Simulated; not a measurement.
# H2Ca6N6O, PBE: a self-consistent calculation at fixed positions

Program: an electronic-structure code (development build), plane waves with its own PAW datasets. The cell is a known structure type with other elements put in, at an estimated volume. It was generated, and needn't be a real material.

## Input

Lengths are in Å, energies in eV and positions fractional. Keys for the starting density, mixing and convergence are left out.

```yaml
crystal:
  lattice:
    - [4.452078, 2.57041, 3.068569]
    - [-4.452078, 2.57041, 3.068569]
    - [0.0, -5.14081, 3.068569]
  atoms:
    - { symbol: H, position: [0.37701, 0.37701, 0.37701] }
    - { symbol: H, position: [0.62299, 0.62299, 0.62299] }
    - { symbol: Ca, position: [0.2045, 0.35709, 0.89291] }
    - { symbol: Ca, position: [0.89291, 0.2045, 0.35709] }
    - { symbol: Ca, position: [0.35709, 0.89291, 0.2045] }
    - { symbol: Ca, position: [0.7955, 0.64291, 0.10709] }
    - { symbol: Ca, position: [0.10709, 0.7955, 0.64291] }
    - { symbol: Ca, position: [0.64291, 0.10709, 0.7955] }
    - { symbol: "N", position: [0.5355, 0.2818, 0.1568] }
    - { symbol: "N", position: [0.1568, 0.5355, 0.2818] }
    - { symbol: "N", position: [0.2818, 0.1568, 0.5355] }
    - { symbol: "N", position: [0.4645, 0.7182, 0.8432] }
    - { symbol: "N", position: [0.8432, 0.4645, 0.7182] }
    - { symbol: "N", position: [0.7182, 0.8432, 0.4645] }
    - { symbol: O, position: [0.0, 0.0, 0.0] }
kpoints:
  mp_grid: { grid: [3, 3, 3], shift: [0.5, 0.5, 0.5] }
magnetization:
  spin_polarized: false
scf:
  occupations: { method: fermi_dirac }
  lower_state_search: "off"
hamiltonian:
  pseudopotentials: { kind: paw }
  xc: pbe
basis:
  ecutwfc: 420
```

## Result

- Free energy: -13803.8101 eV per cell, -920.2540 eV per atom (its zero depends on the PAW datasets)
- Energy extrapolated to zero smearing: -13803.5362 eV per cell
- Valence electrons: 98
- k-points at the start of the run: 6
- Spin: not polarised

Electrons near each atom are the smooth valence density's integral over a sphere (radii in Å: H 0.66, Ca 1.40, N 1.02, O 0.95). The spheres may overlap, only waves up to 11 Å⁻¹ are summed, and the values aren't ionic charges.

| Atom | Electrons |
|---|---|
| H 1 | 0.43 |
| H 2 | 0.43 |
| Ca 3 | 8.59 |
| Ca 4 | 8.59 |
| Ca 5 | 8.59 |
| Ca 6 | 8.59 |
| Ca 7 | 8.59 |
| Ca 8 | 8.59 |
| N 9 | 4.54 |
| N 10 | 4.54 |
| N 11 | 4.54 |
| N 12 | 4.54 |
| N 13 | 4.54 |
| N 14 | 4.54 |
| O 15 | 5.57 |

Long-wave Fourier components of the smooth valence density, as its integral over the cell times exp(-iG·r), in electrons:

| h k l | d, Å | Re | Im |
|---|---|---|---|
| 0 1 0 | 5.911 | 6.03 | 0.00 |
| 1 0 0 | 5.911 | 6.03 | 0.00 |
| 0 0 1 | 5.911 | 6.03 | 0.00 |
| 0 1 -1 | 4.452 | -4.84 | 0.00 |
| 1 0 -1 | 4.452 | -4.84 | 0.00 |
| 1 -1 0 | 4.452 | -4.84 | 0.00 |
| 0 1 1 | 3.952 | -3.42 | 0.00 |
| 1 0 1 | 3.952 | -3.42 | 0.00 |
| 1 1 0 | 3.952 | -3.42 | 0.00 |
| 1 1 -1 | 3.556 | 5.12 | 0.00 |
| 1 -1 1 | 3.556 | 5.12 | 0.00 |
| 1 -1 -1 | 3.556 | 5.12 | 0.00 |
| 1 1 1 | 3.069 | -7.37 | 0.00 |
| 0 2 0 | 2.956 | -7.60 | 0.00 |

This state isn't known to be the ground state.
